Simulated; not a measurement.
# Ba2In4Ir2, a composed functional: a self-consistent calculation at fixed positions

Program: an electronic-structure code (development build), plane waves with its own PAW datasets. The cell is strained, with displaced atoms. It was generated, and needn't be a real material.

## Input

Lengths are in Å, energies in eV and positions fractional. Keys for the starting density, mixing and convergence are left out.

```yaml
crystal:
  lattice:
    - [4.473836, 0.012353, 0.003382]
    - [2.220876, -5.816782, 0.016914]
    - [-0.006148, 0.021314, -8.174542]
  atoms:
    - { symbol: Ba, position: [0.052924, 0.894536, 0.734792] }
    - { symbol: Ba, position: [0.932379, 0.105513, 0.268787] }
    - { symbol: In, position: [0.372586, 0.321578, 0.972476] }
    - { symbol: In, position: [0.662062, 0.666959, 0.46523] }
    - { symbol: In, position: [0.679934, 0.674224, 0.077075] }
    - { symbol: In, position: [0.332872, 0.366744, 0.544785] }
    - { symbol: Ir, position: [0.825705, 0.431727, 0.755538] }
    - { symbol: Ir, position: [0.242875, 0.604893, 0.255344] }
kpoints:
  mp_grid: { grid: [4, 3, 3], shift: [0.0, 0.5, 0.0] }
magnetization:
  spin_polarized: false
scf:
  occupations: { method: fermi_dirac }
  lower_state_search: "off"
hamiltonian:
  pseudopotentials: { kind: paw }
  xc: { exchange: rpw86, correlation: lda }
basis:
  ecutwfc: 420
```

## Result

- Free energy: -59152.8327 eV per cell, -7394.1041 eV per atom (its zero depends on the PAW datasets)
- Energy extrapolated to zero smearing: -59152.7724 eV per cell
- Valence electrons: 106
- k-points at the start of the run: 19
- Spin: not polarised

Electrons near each atom are the smooth valence density's integral over a sphere (radii in Å: Ba 1.40, In 1.40, Ir 1.40). The spheres may overlap, only waves up to 11 Å⁻¹ are summed, and the values aren't ionic charges.

| Atom | Electrons |
|---|---|
| Ba 1 | 7.43 |
| Ba 2 | 7.47 |
| In 3 | 11.54 |
| In 4 | 11.69 |
| In 5 | 11.62 |
| In 6 | 11.65 |
| Ir 7 | 15.93 |
| Ir 8 | 16.08 |

Long-wave Fourier components of the smooth valence density, as its integral over the cell times exp(-iG·r), in electrons:

| h k l | d, Å | Re | Im |
|---|---|---|---|
| 0 0 1 | 8.175 | -2.56 | -2.75 |
| 0 1 0 | 5.823 | -36.4 | 4.13 |
| 0 1 -1 | 4.754 | -14.5 | -1.75 |
| 0 1 1 | 4.731 | 18.3 | -3.79 |
| 1 0 0 | 4.184 | -4.01 | 0.71 |
| 1 1 0 | 4.168 | 0.53 | 0.26 |
| 0 0 2 | 4.087 | -5.01 | -3.69 |
| 1 0 1 | 3.725 | -11.9 | 7.20 |
| 1 0 -1 | 3.724 | 9.13 | -4.09 |
| 1 1 -1 | 3.719 | -12.6 | 6.24 |
| 1 1 1 | 3.709 | 8.14 | -4.72 |
| 0 1 -2 | 3.354 | -4.62 | -5.74 |
| 0 1 2 | 3.337 | 1.84 | -1.78 |
| 1 -1 0 | 2.940 | 18.5 | 0.75 |

This state isn't known to be the ground state.
